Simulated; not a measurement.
# Mn3ZnN, HSE06: a self-consistent calculation at fixed positions

Program: an electronic-structure code (development build), plane waves with its own PAW datasets. The cell matches entry 1009051 of the Crystallography Open Database, at 1.049 times its volume per atom.

## Input

Lengths are in Å, energies in eV and positions fractional. Keys for the starting density, mixing and convergence are left out.

```yaml
crystal:
  lattice:
    - [3.964283, 0.0, 0.0]
    - [0.0, 3.964283, 0.0]
    - [0.0, 0.0, 3.964283]
  atoms:
    - { symbol: Mn, position: [0.0, 0.5, 0.5], spin: 4.5 }
    - { symbol: Mn, position: [0.5, 0.0, 0.5], spin: -4.5 }
    - { symbol: Mn, position: [0.5, 0.5, 0.0], spin: 4.5 }
    - { symbol: Zn, position: [0.0, 0.0, 0.0] }
    - { symbol: "N", position: [0.5, 0.5, 0.5] }
kpoints:
  mp_grid: { grid: [5, 5, 5], shift: [0, 0, 0] }
magnetization:
  spin_polarized: true
scf:
  occupations: { method: fermi_dirac, width: 0.0111 }
hamiltonian:
  pseudopotentials: { kind: paw }
  xc: hse06
basis:
  ecutwfc: 420
```

## Result

- Free energy: -15397.9387 eV per cell, -3079.5877 eV per atom (its zero depends on the PAW datasets)
- Energy extrapolated to zero smearing: -15397.9382 eV per cell
- Valence electrons: 62
- k-points at the start of the run: 18
- Spin: collinear
- Total spin moment of the cell: about 3.7 μB

Electrons near each atom are the smooth valence density's integral over a sphere (radii in Å: Mn 1.40, Zn 1.40, N 1.02). The spheres may overlap, only waves up to 11 Å⁻¹ are summed, and the values aren't ionic charges. The spin moments are the program's own, from other spheres that don't overlap.

| Atom | Electrons | Spin moment, μB |
|---|---|---|
| Mn 1 | 14.68 | 3.46 |
| Mn 2 | 14.69 | -3.45 |
| Mn 3 | 14.68 | 3.46 |
| Zn 4 | 11.40 | -0.10 |
| N 5 | 5.20 | -0.03 |

Long-wave Fourier components of the smooth valence density, as its integral over the cell times exp(-iG·r), in electrons:

| h k l | d, Å | Re | Im |
|---|---|---|---|
| 0 0 1 | 3.964 | -6.23 | 0.00 |
| 0 1 0 | 3.964 | -6.20 | 0.00 |
| 1 0 0 | 3.964 | -6.23 | 0.00 |
| 0 1 1 | 2.803 | 1.43 | 0.00 |
| 0 1 -1 | 2.803 | 1.43 | 0.00 |
| 1 0 1 | 2.803 | 1.41 | 0.00 |
| 1 0 -1 | 2.803 | 1.41 | 0.00 |
| 1 1 0 | 2.803 | 1.43 | 0.00 |
| 1 -1 0 | 2.803 | 1.43 | 0.00 |
| 1 1 1 | 2.289 | 30.0 | 0.00 |
| 1 1 -1 | 2.289 | 30.0 | 0.00 |
| 1 -1 1 | 2.289 | 30.0 | 0.00 |
| 1 -1 -1 | 2.289 | 30.0 | 0.00 |
| 0 0 2 | 1.982 | 30.9 | 0.00 |

This state isn't known to be the ground state.
